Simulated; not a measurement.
# CO4H4, revPBE: a self-consistent calculation at fixed positions

Program: an electronic-structure code (development build), plane waves with its own PAW datasets. The system is an isolated atom, molecule or cluster in a periodic box.

## Input

Lengths are in Å, energies in eV and positions fractional. Keys for the starting density, mixing and convergence are left out.

```yaml
crystal:
  lattice:
    - [12.21754, 0.0, 0.0]
    - [0.0, 13.85945, 0.0]
    - [0.0, 0.0, 12.738764]
  atoms:
    - { symbol: C, position: [0.505618283, 0.490538939, 0.478267466] }
    - { symbol: O, position: [0.411980212, 0.492913376, 0.533159115] }
    - { symbol: H, position: [0.432236573, 0.46936079, 0.602755722] }
    - { symbol: O, position: [0.516215166, 0.578839969, 0.433791226] }
    - { symbol: H, position: [0.523081021, 0.63682651, 0.487804474] }
    - { symbol: O, position: [0.486220366, 0.428300369, 0.395123506] }
    - { symbol: H, position: [0.475792183, 0.36317349, 0.418854036] }
    - { symbol: O, position: [0.588019788, 0.474022698, 0.53194088] }
    - { symbol: H, position: [0.578129778, 0.460026687, 0.604876494] }
kpoints:
  mp_grid: { grid: [1, 1, 1], shift: [0.0, 0.0, 0.0] }
magnetization:
  spin_polarized: false
scf:
  occupations: { method: fermi_dirac }
  lower_state_search: "off"
hamiltonian:
  pseudopotentials: { kind: paw }
  xc: revpbe
basis:
  ecutwfc: 420
```

## Result

- Free energy: -2587.5512 eV per cell, -287.5057 eV per atom (its zero depends on the PAW datasets)
- Energy extrapolated to zero smearing: -2587.5512 eV per cell
- Valence electrons: 32
- k-points at the start of the run: 1
- Spin: not polarised

Electrons near each atom are the smooth valence density's integral over a sphere (radii in Å: C 1.06, O 0.95, H 0.66). The spheres may overlap, only waves up to 11 Å⁻¹ are summed, and the values aren't ionic charges.

| Atom | Electrons |
|---|---|
| C 1 | 6.40 |
| O 2 | 6.08 |
| H 3 | 1.05 |
| O 4 | 5.99 |
| H 5 | 0.84 |
| O 6 | 6.04 |
| H 7 | 1.07 |
| O 8 | 6.25 |
| H 9 | 1.08 |

Long-wave Fourier components of the smooth valence density, as its integral over the cell times exp(-iG·r), in electrons:

| h k l | d, Å | Re | Im |
|---|---|---|---|
| 0 1 0 | 13.860 | -29.4 | -1.55 |
| 0 0 1 | 12.739 | -28.8 | -3.88 |
| 1 0 0 | 12.217 | -29.1 | 0.22 |
| 0 1 1 | 9.379 | 26.2 | 4.09 |
| 0 1 -1 | 9.379 | 26.8 | -1.97 |
| 1 1 0 | 9.165 | 26.4 | 1.15 |
| 1 -1 0 | 9.165 | 26.9 | -1.44 |
| 1 0 1 | 8.818 | 26.0 | 3.92 |
| 1 0 -1 | 8.818 | 26.1 | -4.48 |
| 1 1 1 | 7.440 | -23.4 | -3.60 |
| 1 1 -1 | 7.440 | -24.1 | 2.35 |
| 1 -1 1 | 7.440 | -24.3 | -2.71 |
| 1 -1 -1 | 7.440 | -23.8 | 4.78 |
| 0 2 0 | 6.930 | 22.7 | 3.05 |

This state isn't known to be the ground state.
